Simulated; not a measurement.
# Si2Au2Ce2, PBE: a self-consistent calculation at fixed positions

Program: an electronic-structure code (development build), plane waves with its own PAW datasets. The cell is a known structure type with other elements put in, then strained and with its atoms displaced. It was generated, and needn't be a real material.

## Input

Lengths are in Å, energies in eV and positions fractional. Keys for the starting density, mixing and convergence are left out.

```yaml
crystal:
  lattice:
    - [2.185896, 3.785865, -0.000116]
    - [-2.185872, 3.785851, -0.000249]
    - [0.000236, -0.000374, 7.778248]
  atoms:
    - { symbol: Si, position: [0.363803, 0.319876, 0.230176] }
    - { symbol: Si, position: [0.625994, 0.691727, 0.722238] }
    - { symbol: Au, position: [0.303983, 0.350695, 0.755212] }
    - { symbol: Au, position: [0.628696, 0.68411, 0.253477] }
    - { symbol: Ce, position: [0.990626, 0.031956, 0.997848] }
    - { symbol: Ce, position: [0.996605, 0.977681, 0.504137] }
kpoints:
  mp_grid: { grid: [5, 5, 3], shift: [0.0, 0.0, 0.0] }
magnetization:
  spin_polarized: false
scf:
  occupations: { method: fermi_dirac }
  lower_state_search: "off"
hamiltonian:
  pseudopotentials: { kind: paw }
  xc: pbe
basis:
  ecutwfc: 420
```

## Result

- Free energy: -40725.7210 eV per cell, -6787.6202 eV per atom (its zero depends on the PAW datasets)
- Energy extrapolated to zero smearing: -40725.4837 eV per cell
- Valence electrons: 70
- k-points at the start of the run: 38
- Spin: not polarised

Electrons near each atom are the smooth valence density's integral over a sphere (radii in Å: Si 1.40, Au 1.40, Ce 1.40). The spheres may overlap, only waves up to 11 Å⁻¹ are summed, and the values aren't ionic charges.

| Atom | Electrons |
|---|---|
| Si 1 | 3.53 |
| Si 2 | 3.49 |
| Au 3 | 18.05 |
| Au 4 | 18.07 |
| Ce 5 | 9.32 |
| Ce 6 | 9.34 |

Long-wave Fourier components of the smooth valence density, as the integral over the cell of the density times exp(-iG·r), in electrons:

| h k l | d, Å | Re | Im |
|---|---|---|---|
| 0 0 1 | 7.778 | 0.03 | 0.37 |
| 0 0 2 | 3.889 | -18.6 | 0.19 |
| 1 0 0 | 3.786 | -4.11 | -2.65 |
| 0 1 0 | 3.786 | -2.77 | 1.20 |
| 1 1 0 | 3.786 | -2.17 | -1.22 |
| 0 1 -1 | 3.404 | -19.7 | -0.83 |
| 1 1 -1 | 3.404 | 19.8 | 1.50 |
| 1 0 1 | 3.404 | 19.5 | 4.04 |
| 1 0 -1 | 3.404 | -19.3 | -5.55 |
| 0 1 1 | 3.404 | 19.3 | -5.07 |
| 1 1 1 | 3.404 | -20.0 | -2.73 |
| 0 1 -2 | 2.713 | 18.2 | -0.88 |
| 1 1 -2 | 2.713 | 18.2 | 1.55 |
| 1 0 2 | 2.713 | 19.6 | 2.37 |

This state isn't known to be the ground state. Spin polarisation was switched off, and a magnetic state may lie much lower.
